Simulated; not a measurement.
# Cs2BiSbO6, r2SCAN: a self-consistent calculation at fixed positions

Program: an electronic-structure code (development build), plane waves with its own PAW datasets. The cell is a known structure type with other elements put in, then strained and with its atoms displaced. It was generated, and needn't be a real material.

## Input

Lengths are in Å, energies in eV and positions fractional. Keys for the starting density, mixing and convergence are left out.

```yaml
crystal:
  lattice:
    - [3.139701, 1.821048, 4.964586]
    - [-3.146825, 1.848492, 4.959225]
    - [0.020205, -3.547157, 4.918473]
  atoms:
    - { symbol: Cs, position: [0.241901, 0.240151, 0.271305] }
    - { symbol: Cs, position: [0.764974, 0.812787, 0.730985] }
    - { symbol: Bi, position: [0.98376, 0.011357, 0.029696] }
    - { symbol: Sb, position: [0.476117, 0.489106, 0.535205] }
    - { symbol: O, position: [0.819432, 0.6865, 0.260259] }
    - { symbol: O, position: [0.258138, 0.793427, 0.700025] }
    - { symbol: O, position: [0.68781, 0.227073, 0.739845] }
    - { symbol: O, position: [0.248522, 0.253133, 0.75956] }
    - { symbol: O, position: [0.738063, 0.257505, 0.291271] }
    - { symbol: O, position: [0.360811, 0.759652, 0.207882] }
kpoints:
  mp_grid: { grid: [4, 4, 4], shift: [0.0, 0.0, 0.5] }
magnetization:
  spin_polarized: false
scf:
  occupations: { method: cold, width: 0.2875 }
  lower_state_search: "off"
hamiltonian:
  pseudopotentials: { kind: paw }
  xc: r2scan
basis:
  ecutwfc: 500
```

## Result

- Free energy: -33687.6820 eV per cell, -3368.7682 eV per atom (its zero depends on the PAW datasets)
- Energy extrapolated to zero smearing: -33687.7477 eV per cell
- Valence electrons: 84
- k-points at the start of the run: 32
- Spin: not polarised

Electrons near each atom are the smooth valence density's integral over a sphere (radii in Å: Cs 1.40, Bi 1.40, Sb 1.40, O 0.95). The spheres may overlap, only waves up to 11 Å⁻¹ are summed, and the values aren't ionic charges.

| Atom | Electrons |
|---|---|
| Cs 1 | 6.77 |
| Cs 2 | 6.81 |
| Bi 3 | 12.54 |
| Sb 4 | 13.47 |
| O 5 | 5.52 |
| O 6 | 5.59 |
| O 7 | 5.73 |
| O 8 | 5.66 |
| O 9 | 5.64 |
| O 10 | 5.55 |

Long-wave Fourier components of the smooth valence density, as its integral over the cell times exp(-iG·r), in electrons:

| h k l | d, Å | Re | Im |
|---|---|---|---|
| 0 1 0 | 5.126 | 2.31 | -2.63 |
| 1 0 0 | 5.097 | -3.47 | -0.30 |
| 0 0 1 | 5.033 | -3.89 | 0.62 |
| 1 1 1 | 4.947 | -9.28 | -1.50 |
| 1 1 0 | 4.391 | 19.4 | 2.33 |
| 1 0 1 | 4.378 | 21.7 | -3.89 |
| 0 1 1 | 4.350 | 20.9 | 2.33 |
| 1 -1 0 | 3.143 | 13.7 | -0.22 |
| 0 1 -1 | 3.128 | 13.2 | -0.18 |
| 1 0 -1 | 3.104 | 11.7 | 4.63 |
| 1 2 1 | 3.076 | 11.5 | -0.88 |
| 2 1 1 | 3.073 | 19.0 | 1.60 |
| 1 1 2 | 3.031 | 14.4 | -8.13 |
| 1 -1 1 | 2.677 | 0.26 | 2.81 |

This state isn't known to be the ground state.
